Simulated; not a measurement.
# LaBAl2Ru2, r2SCAN: a self-consistent calculation at fixed positions

Program: an electronic-structure code (development build), plane waves with its own PAW datasets. The cell is disordered. It was generated, and needn't be a real material.

## Input

Lengths are in Å, energies in eV and positions fractional. Keys for the starting density, mixing and convergence are left out.

```yaml
crystal:
  lattice:
    - [4.834186, -0.295775, 0.655244]
    - [0.240947, 4.578645, -0.046357]
    - [-0.617284, -0.353047, 4.630575]
  atoms:
    - { symbol: La, position: [0.723679, 0.618523, 0.990835] }
    - { symbol: B, position: [0.374495, 0.278127, 0.239646] }
    - { symbol: Al, position: [0.147877, 0.899986, 0.34036] }
    - { symbol: Al, position: [0.997983, 0.409381, 0.468903] }
    - { symbol: Ru, position: [0.633475, 0.033584, 0.539886] }
    - { symbol: Ru, position: [0.120373, 0.095587, 0.857162] }
kpoints:
  mp_grid: { grid: [4, 4, 4], shift: [0.0, 0.0, 0.0] }
magnetization:
  spin_polarized: false
scf:
  occupations: { method: fermi_dirac }
  lower_state_search: "off"
hamiltonian:
  pseudopotentials: { kind: paw }
  xc: r2scan
basis:
  ecutwfc: 500
```

## Result

- Free energy: -19281.5665 eV per cell, -3213.5944 eV per atom (its zero depends on the PAW datasets)
- Energy extrapolated to zero smearing: -19281.4916 eV per cell
- Valence electrons: 52
- k-points at the start of the run: 36
- Spin: not polarised

Electrons near each atom are the smooth valence density's integral over a sphere (radii in Å: La 1.40, B 1.15, Al 1.40, Ru 1.40). The spheres may overlap, only waves up to 11 Å⁻¹ are summed, and the values aren't ionic charges.

| Atom | Electrons |
|---|---|
| La 1 | 8.38 |
| B 2 | 2.70 |
| Al 3 | 2.69 |
| Al 4 | 2.55 |
| Ru 5 | 15.18 |
| Ru 6 | 15.26 |

Long-wave Fourier components of the smooth valence density, as its integral over the cell times exp(-iG·r), in electrons:

| h k l | d, Å | Re | Im |
|---|---|---|---|
| 1 0 0 | 4.887 | 0.67 | 4.99 |
| 0 0 1 | 4.665 | 0.28 | 9.84 |
| 0 1 0 | 4.566 | 17.6 | -7.35 |
| 0 1 -1 | 3.424 | -11.9 | -7.43 |
| 1 0 1 | 3.384 | 11.8 | -2.42 |
| 1 0 -1 | 3.365 | 8.02 | -12.2 |
| 1 -1 0 | 3.352 | 6.37 | 0.39 |
| 1 1 0 | 3.321 | -6.33 | -4.39 |
| 0 1 1 | 3.122 | -3.59 | 10.0 |
| 1 -1 1 | 2.819 | 14.9 | -3.93 |
| 1 1 -1 | 2.790 | -2.40 | -16.4 |
| 1 -1 -1 | 2.634 | 15.4 | -11.7 |
| 1 1 1 | 2.628 | 9.06 | -13.7 |
| 2 0 0 | 2.443 | -2.77 | -15.5 |

This state isn't known to be the ground state.
